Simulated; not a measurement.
# I2Pd2Ca4, r2SCAN: a self-consistent calculation at fixed positions

Program: an electronic-structure code (development build), plane waves with its own PAW datasets. The cell is a known structure type with other elements put in, at an estimated volume. It was generated, and needn't be a real material.

## Input

Lengths are in Å, energies in eV and positions fractional. Keys for the starting density, mixing and convergence are left out.

```yaml
crystal:
  lattice:
    - [1.919007, 3.323813, 0.0]
    - [-1.919007, 3.323813, 0.0]
    - [0.0, 0.0, 21.958131]
  atoms:
    - { symbol: I, position: [0.3333, 0.3334, 0.75] }
    - { symbol: I, position: [0.6666, 0.6667, 0.25] }
    - { symbol: Pd, position: [0.0, 0.0, 0.0] }
    - { symbol: Pd, position: [0.0, 0.0, 0.5] }
    - { symbol: Ca, position: [0.3333, 0.3334, 0.0826] }
    - { symbol: Ca, position: [0.6666, 0.6667, 0.5826] }
    - { symbol: Ca, position: [0.3333, 0.3334, 0.4174] }
    - { symbol: Ca, position: [0.6667, 0.6667, 0.9174] }
kpoints:
  mp_grid: { grid: [5, 5, 1], shift: [0.0, 0.0, 0.0] }
magnetization:
  spin_polarized: false
scf:
  occupations: { method: fermi_dirac, width: 0.0857 }
  lower_state_search: "off"
hamiltonian:
  pseudopotentials: { kind: paw }
  xc: r2scan
basis:
  ecutwfc: 500
```

## Result

- Free energy: -36317.8417 eV per cell, -4539.7302 eV per atom (its zero depends on the PAW datasets)
- Energy extrapolated to zero smearing: -36317.7423 eV per cell
- Valence electrons: 110
- k-points at the start of the run: 13
- Spin: not polarised

Electrons near each atom are the smooth valence density's integral over a sphere (radii in Å: I 1.40, Pd 1.40, Ca 1.40). The spheres may overlap, only waves up to 11 Å⁻¹ are summed, and the values aren't ionic charges.

| Atom | Electrons |
|---|---|
| I 1 | 15.01 |
| I 2 | 15.01 |
| Pd 3 | 17.33 |
| Pd 4 | 17.33 |
| Ca 5 | 8.42 |
| Ca 6 | 8.42 |
| Ca 7 | 8.42 |
| Ca 8 | 8.42 |

Long-wave Fourier components of the smooth valence density, as its integral over the cell times exp(-iG·r), in electrons:

| h k l | d, Å | Re | Im |
|---|---|---|---|
| 0 0 2 | 10.979 | 21.3 | 0.00 |
| 0 0 4 | 5.489 | 45.7 | 0.00 |
| 0 0 6 | 3.660 | -22.7 | 0.00 |
| 0 1 0 | 3.324 | 2.32 | 0.01 |
| 1 0 0 | 3.324 | 2.33 | -0.01 |
| 1 1 0 | 3.324 | 2.33 | 0.00 |
| 0 1 1 | 3.286 | 8.63 | 0.00 |
| 0 1 -1 | 3.286 | -8.63 | 0.00 |
| 1 0 1 | 3.286 | 8.63 | 0.01 |
| 1 0 -1 | 3.286 | -8.62 | 0.00 |
| 1 1 1 | 3.286 | -8.63 | 0.00 |
| 1 1 -1 | 3.286 | 8.63 | 0.00 |
| 0 1 2 | 3.181 | 29.1 | 0.00 |
| 0 1 -2 | 3.181 | 29.1 | 0.00 |

This state isn't known to be the ground state.
